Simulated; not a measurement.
# Ba2Mn2As2Cl2, PBE: a self-consistent calculation at fixed positions

Program: an electronic-structure code (development build), plane waves with its own PAW datasets. The cell is a known structure type with other elements put in, at an estimated volume. It was generated, and needn't be a real material.

## Input

Lengths are in Å, energies in eV and positions fractional. Keys for the starting density, mixing and convergence are left out.

```yaml
crystal:
  lattice:
    - [4.453667, 0.0, 0.0]
    - [0.0, 4.453667, 0.0]
    - [0.0, 0.0, 10.128]
  atoms:
    - { symbol: Ba, position: [0.25, 0.25, 0.33343] }
    - { symbol: Ba, position: [0.75, 0.75, 0.66657] }
    - { symbol: Mn, position: [0.25, 0.75, 0.0] }
    - { symbol: Mn, position: [0.75, 0.25, 0.0] }
    - { symbol: As, position: [0.75, 0.75, 0.1444] }
    - { symbol: As, position: [0.25, 0.25, 0.8556] }
    - { symbol: Cl, position: [0.25, 0.75, 0.5] }
    - { symbol: Cl, position: [0.75, 0.25, 0.5] }
kpoints:
  mp_grid: { grid: [4, 4, 2], shift: [0.5, 0.5, 0.0] }
magnetization:
  spin_polarized: false
scf:
  occupations: { method: fermi_dirac }
  lower_state_search: "off"
hamiltonian:
  pseudopotentials: { kind: paw }
  xc: pbe
basis:
  ecutwfc: 420
```

## Result

- Free energy: -31573.7891 eV per cell, -3946.7236 eV per atom (its zero depends on the PAW datasets)
- Energy extrapolated to zero smearing: -31573.6027 eV per cell
- Valence electrons: 94
- k-points at the start of the run: 6
- Spin: not polarised

Electrons near each atom are the smooth valence density's integral over a sphere (radii in Å: Ba 1.40, Mn 1.40, As 1.40, Cl 1.28). The spheres may overlap, only waves up to 11 Å⁻¹ are summed, and the values aren't ionic charges.

| Atom | Electrons |
|---|---|
| Ba 1 | 7.45 |
| Ba 2 | 7.45 |
| Mn 3 | 14.10 |
| Mn 4 | 14.10 |
| As 5 | 13.98 |
| As 6 | 13.98 |
| Cl 7 | 6.41 |
| Cl 8 | 6.41 |

Long-wave Fourier components of the smooth valence density, as its integral over the cell times exp(-iG·r), in electrons:

| h k l | d, Å | Re | Im |
|---|---|---|---|
| 0 0 1 | 10.128 | 24.6 | 0.00 |
| 0 0 2 | 5.064 | 24.4 | 0.00 |
| 0 1 1 | 4.077 | 9.53 | 0.00 |
| 0 1 -1 | 4.077 | -9.53 | 0.00 |
| 1 0 1 | 4.077 | 9.53 | 0.00 |
| 1 0 -1 | 4.077 | -9.53 | 0.00 |
| 0 0 3 | 3.376 | 2.37 | 0.00 |
| 0 1 2 | 3.344 | 28.0 | 0.00 |
| 0 1 -2 | 3.344 | -28.0 | 0.00 |
| 1 0 2 | 3.344 | 28.0 | 0.00 |
| 1 0 -2 | 3.344 | -28.0 | 0.00 |
| 1 1 0 | 3.149 | 0.65 | 0.00 |
| 1 -1 0 | 3.149 | -0.65 | 0.00 |
| 1 1 1 | 3.007 | 4.71 | 0.00 |

This state isn't known to be the ground state.
